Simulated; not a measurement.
# Co2Al4Si8, PBE: a self-consistent calculation at fixed positions

Program: an electronic-structure code (development build), plane waves with its own PAW datasets. The cell is a known structure type with other elements put in, then strained and with its atoms displaced. It was generated, and needn't be a real material.

## Input

Lengths are in Å, energies in eV and positions fractional. Keys for the starting density, mixing and convergence are left out.

```yaml
crystal:
  lattice:
    - [0.270856, 4.614242, 4.542347]
    - [4.846308, 0.131378, 4.681825]
    - [4.793818, 4.70123, 0.183868]
  atoms:
    - { symbol: Co, position: [0.094773, 0.152246, 0.119759] }
    - { symbol: Co, position: [0.866155, 0.851374, 0.949693] }
    - { symbol: Al, position: [0.498569, 0.52116, 0.466378] }
    - { symbol: Al, position: [0.964038, 0.475924, 0.518319] }
    - { symbol: Al, position: [0.532934, 0.507016, 0.958248] }
    - { symbol: Al, position: [0.492358, 0.038344, 0.442492] }
    - { symbol: Si, position: [0.249527, 0.293622, 0.263857] }
    - { symbol: Si, position: [0.276077, 0.700192, 0.757578] }
    - { symbol: Si, position: [0.222928, 0.291843, 0.686591] }
    - { symbol: Si, position: [0.720188, 0.294679, 0.751864] }
    - { symbol: Si, position: [0.69984, 0.319627, 0.254719] }
    - { symbol: Si, position: [0.795904, 0.707638, 0.752913] }
    - { symbol: Si, position: [0.303462, 0.701638, 0.232188] }
    - { symbol: Si, position: [0.769774, 0.750521, 0.290612] }
kpoints:
  mp_grid: { grid: [4, 4, 4], shift: [0.5, 0.0, 0.0] }
magnetization:
  spin_polarized: false
scf:
  occupations: { method: fermi_dirac }
  lower_state_search: "off"
hamiltonian:
  pseudopotentials: { kind: paw }
  xc: pbe
basis:
  ecutwfc: 420
```

## Result

- Free energy: -17461.8962 eV per cell, -1247.2783 eV per atom (its zero depends on the PAW datasets)
- Energy extrapolated to zero smearing: -17461.7826 eV per cell
- Valence electrons: 78
- k-points at the start of the run: 32
- Spin: not polarised

Electrons near each atom are the smooth valence density's integral over a sphere (radii in Å: Co 1.39, Al 1.40, Si 1.40). The spheres may overlap, only waves up to 11 Å⁻¹ are summed, and the values aren't ionic charges.

| Atom | Electrons |
|---|---|
| Co 1 | 16.89 |
| Co 2 | 17.39 |
| Al 3 | 3.69 |
| Al 4 | 4.19 |
| Al 5 | 3.90 |
| Al 6 | 3.22 |
| Si 7 | 4.02 |
| Si 8 | 3.82 |
| Si 9 | 3.91 |
| Si 10 | 4.05 |
| Si 11 | 4.36 |
| Si 12 | 3.57 |
| Si 13 | 3.80 |
| Si 14 | 4.98 |

Long-wave Fourier components of the smooth valence density, as its integral over the cell times exp(-iG·r), in electrons:

| h k l | d, Å | Re | Im |
|---|---|---|---|
| 1 1 1 | 5.531 | -11.6 | 2.47 |
| 0 1 0 | 5.329 | 8.46 | -0.46 |
| 0 0 1 | 5.245 | 20.6 | -6.20 |
| 1 0 0 | 5.118 | 18.1 | 3.47 |
| 0 1 1 | 4.672 | 2.96 | -0.22 |
| 1 0 1 | 4.588 | 8.63 | 1.47 |
| 1 1 0 | 4.512 | -2.53 | -0.24 |
| 1 2 1 | 3.365 | -26.8 | 2.89 |
| 1 1 2 | 3.353 | -23.8 | 7.23 |
| 2 1 1 | 3.229 | -25.4 | -0.38 |
| 0 1 -1 | 3.205 | 23.7 | 6.31 |
| 1 -1 0 | 3.200 | 25.8 | 3.02 |
| 1 0 -1 | 3.138 | 23.8 | 7.58 |
| 1 2 2 | 2.901 | -19.1 | 6.86 |

This state isn't known to be the ground state.
